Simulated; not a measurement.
# TeClS3Ag3, r2SCAN: a self-consistent calculation at fixed positions

Program: an electronic-structure code (development build), plane waves with its own PAW datasets. The cell is a known structure type with other elements put in, at an estimated volume. It was generated, and needn't be a real material.

## Input

Lengths are in Å, energies in eV and positions fractional. Keys for the starting density, mixing and convergence are left out.

```yaml
crystal:
  lattice:
    - [3.867139, 2.232696, 3.642812]
    - [-3.867139, 2.232696, 3.642812]
    - [0.0, -4.465392, 3.642812]
  atoms:
    - { symbol: Te, position: [0.25, 0.25, 0.25] }
    - { symbol: Cl, position: [0.5705, 0.5705, 0.5705] }
    - { symbol: S, position: [0.97437, 0.46562, 0.97437] }
    - { symbol: S, position: [0.97437, 0.97437, 0.46562] }
    - { symbol: S, position: [0.46562, 0.97437, 0.97437] }
    - { symbol: Ag, position: [0.76984, 0.19811, 0.76984] }
    - { symbol: Ag, position: [0.76984, 0.76984, 0.19811] }
    - { symbol: Ag, position: [0.19811, 0.76984, 0.76984] }
kpoints:
  mp_grid: { grid: [3, 3, 3], shift: [0.5, 0.5, 0.5] }
magnetization:
  spin_polarized: false
scf:
  occupations: { method: fermi_dirac }
  lower_state_search: "off"
hamiltonian:
  pseudopotentials: { kind: paw }
  xc: r2scan
basis:
  ecutwfc: 500
```

## Result

- Free energy: -33609.0163 eV per cell, -4201.1270 eV per atom (its zero depends on the PAW datasets)
- Energy extrapolated to zero smearing: -33609.0155 eV per cell
- Valence electrons: 98
- k-points at the start of the run: 6
- Spin: not polarised

Electrons near each atom are the smooth valence density's integral over a sphere (radii in Å: Te 1.40, Cl 1.28, S 1.32, Ag 1.40). The spheres may overlap, only waves up to 11 Å⁻¹ are summed, and the values aren't ionic charges.

| Atom | Electrons |
|---|---|
| Te 1 | 13.91 |
| Cl 2 | 6.28 |
| S 3 | 5.40 |
| S 4 | 5.40 |
| S 5 | 5.40 |
| Ag 6 | 18.17 |
| Ag 7 | 18.17 |
| Ag 8 | 18.17 |

Long-wave Fourier components of the smooth valence density, as its integral over the cell times exp(-iG·r), in electrons:

| h k l | d, Å | Re | Im |
|---|---|---|---|
| 0 0 1 | 5.711 | 9.03 | 7.11 |
| 0 1 0 | 5.711 | 9.03 | 7.11 |
| 1 0 0 | 5.711 | 9.03 | 7.11 |
| 0 1 1 | 4.234 | 3.10 | 4.34 |
| 1 0 1 | 4.234 | 3.10 | 4.34 |
| 1 1 0 | 4.234 | 3.10 | 4.34 |
| 0 1 -1 | 3.867 | 0.38 | 0.00 |
| 1 0 -1 | 3.867 | 0.38 | 0.00 |
| 1 -1 0 | 3.867 | 0.38 | 0.00 |
| 1 1 1 | 3.643 | -13.2 | 52.3 |
| 1 -1 1 | 3.202 | -10.7 | -45.7 |
| 1 -1 -1 | 3.202 | -10.7 | 45.7 |
| 1 1 -1 | 3.202 | -10.7 | -45.7 |
| 0 0 2 | 2.855 | -33.5 | -1.44 |

This state isn't known to be the ground state.
